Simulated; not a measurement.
# K2Cu2O4, r2SCAN: a self-consistent calculation at fixed positions

Program: an electronic-structure code (development build), plane waves with its own PAW datasets. The cell matches entry 1527505 of the Crystallography Open Database, at 1.026 times its volume per atom.

## Input

Lengths are in Å, energies in eV and positions fractional. Keys for the starting density, mixing and convergence are left out.

```yaml
crystal:
  lattice:
    - [2.20379541, 5.92553685, 0.0]
    - [2.20379541, -5.92553685, 0.0]
    - [0.0, 0.0, -5.46662294]
  atoms:
    - { symbol: K, position: [0.3, 0.7, 0.75] }
    - { symbol: K, position: [0.7, 0.3, 0.25] }
    - { symbol: Cu, position: [0.0, 0.0, 0.75] }
    - { symbol: Cu, position: [0.0, 0.0, 0.25] }
    - { symbol: O, position: [0.106, 0.894, 0.0] }
    - { symbol: O, position: [0.894, 0.106, 0.5] }
    - { symbol: O, position: [0.894, 0.106, 0.0] }
    - { symbol: O, position: [0.106, 0.894, 0.5] }
kpoints:
  mp_grid: { grid: [4, 4, 4], shift: [0.0, 0.0, 0.5] }
magnetization:
  spin_polarized: true
scf:
  occupations: { method: fermi_dirac, width: 0.0957 }
hamiltonian:
  pseudopotentials: { kind: paw }
  xc: r2scan
basis:
  ecutwfc: 500
```

## Result

- Free energy: -18620.5246 eV per cell, -2327.5656 eV per atom (its zero depends on the PAW datasets)
- Energy extrapolated to zero smearing: -18620.5238 eV per cell
- Valence electrons: 80
- k-points at the start of the run: 14
- Spin: collinear, with every site's spin moment under 0.01 μB

Electrons near each atom are the smooth valence density's integral over a sphere (radii in Å: K 1.40, Cu 1.40, O 0.95). The spheres may overlap, only waves up to 11 Å⁻¹ are summed, and the values aren't ionic charges.

| Atom | Electrons |
|---|---|
| K 1 | 7.87 |
| K 2 | 7.87 |
| Cu 3 | 19.65 |
| Cu 4 | 19.65 |
| O 5 | 5.64 |
| O 6 | 5.64 |
| O 7 | 5.64 |
| O 8 | 5.64 |

Long-wave Fourier components of the smooth valence density, as its integral over the cell times exp(-iG·r), in electrons:

| h k l | d, Å | Re | Im |
|---|---|---|---|
| 1 -1 0 | 5.926 | 28.1 | 0.00 |
| 0 1 0 | 4.131 | 44.8 | 0.00 |
| 1 0 0 | 4.131 | 44.8 | 0.00 |
| 1 -1 1 | 4.018 | -7.38 | 0.00 |
| 1 -1 -1 | 4.018 | 7.38 | 0.00 |
| 0 1 1 | 3.296 | -10.5 | 0.00 |
| 0 1 -1 | 3.296 | 10.5 | 0.00 |
| 1 0 1 | 3.296 | 10.5 | 0.00 |
| 1 0 -1 | 3.296 | -10.5 | 0.00 |
| 2 -2 0 | 2.963 | 15.6 | 0.00 |
| 1 -2 0 | 2.942 | 29.1 | 0.00 |
| 2 -1 0 | 2.942 | 29.1 | 0.00 |
| 0 0 2 | 2.733 | -19.8 | 0.00 |
| 2 -2 1 | 2.605 | 8.37 | 0.00 |

This state isn't known to be the ground state.
